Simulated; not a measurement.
# Be2Li2Sb2I, a composed functional: a self-consistent calculation at fixed positions

Program: an electronic-structure code (development build), plane waves with its own PAW datasets. The cell is a crystal's, with a point defect. It was generated, and needn't be a real material.

## Input

Lengths are in Å, energies in eV and positions fractional. Keys for the starting density, mixing and convergence are left out.

```yaml
crystal:
  lattice:
    - [4.705851, 0.006098, -0.009928]
    - [-2.347644, 4.078159, 0.01123]
    - [-0.016106, 0.011738, 7.611326]
  atoms:
    - { symbol: Be, position: [0.388025, 0.681208, 0.985151] }
    - { symbol: Be, position: [0.665847, 0.339505, 0.519471] }
    - { symbol: Li, position: [0.981426, 0.016184, 0.1726] }
    - { symbol: Li, position: [0.963334, 0.984611, 0.649567] }
    - { symbol: Sb, position: [0.349599, 0.664912, 0.391081] }
    - { symbol: Sb, position: [0.641452, 0.337229, 0.875501] }
    - { symbol: I, position: [0.163111, 0.578634, 0.74343] }
kpoints:
  mp_grid: { grid: [3, 3, 1], shift: [0, 0, 0] }
magnetization:
  spin_polarized: false
scf:
  occupations: { method: fermi_dirac }
hamiltonian:
  pseudopotentials: { kind: paw }
  xc:
    exchange: pbe
    correlation: pbe
    exx: { coeff: 0.295, omega: 0.3 }
basis:
  ecutwfc: 420
```

## Result

The hybrid ran on the mesh above. Its free energy and density were then corrected to a 5×5×3 mesh, by adding the change that a PBE run showed between the two meshes.

- Free energy: -21086.3498 eV per cell, -3012.3357 eV per atom (its zero depends on the PAW datasets)
- Valence electrons: 57
- k-points at the start of the run: 5
- Spin: not polarised

Electrons near each atom are the smooth valence density's integral over a sphere (radii in Å: Be 1.31, Li 1.40, Sb 1.40, I 1.40). The spheres may overlap, only waves up to 11 Å⁻¹ are summed, and the values aren't ionic charges.

| Atom | Electrons |
|---|---|
| Be 1 | 2.02 |
| Be 2 | 1.45 |
| Li 3 | 2.38 |
| Li 4 | 2.77 |
| Sb 5 | 13.09 |
| Sb 6 | 13.42 |
| I 7 | 15.64 |

Long-wave Fourier components of the smooth valence density, as its integral over the cell times exp(-iG·r), in electrons:

| h k l | d, Å | Re | Im |
|---|---|---|---|
| 0 0 1 | 7.611 | -1.85 | 16.5 |
| 1 0 0 | 4.081 | -4.06 | -10.1 |
| 0 1 0 | 4.081 | -19.0 | 6.08 |
| 1 -1 0 | 4.072 | -15.3 | 6.90 |
| 0 0 2 | 3.806 | -9.79 | 16.2 |
| 0 1 1 | 3.601 | 6.39 | -22.8 |
| 1 0 -1 | 3.600 | 0.39 | 6.16 |
| 1 -1 -1 | 3.598 | -6.01 | -2.80 |
| 1 0 1 | 3.594 | -1.78 | 16.1 |
| 0 1 -1 | 3.592 | -5.39 | -1.19 |
| 1 -1 1 | 3.583 | 8.03 | -22.6 |
| 1 -1 -2 | 2.788 | 4.69 | 5.00 |
| 0 1 2 | 2.788 | 5.84 | -13.8 |
| 1 0 -2 | 2.786 | -8.02 | 20.0 |

This state isn't known to be the ground state.
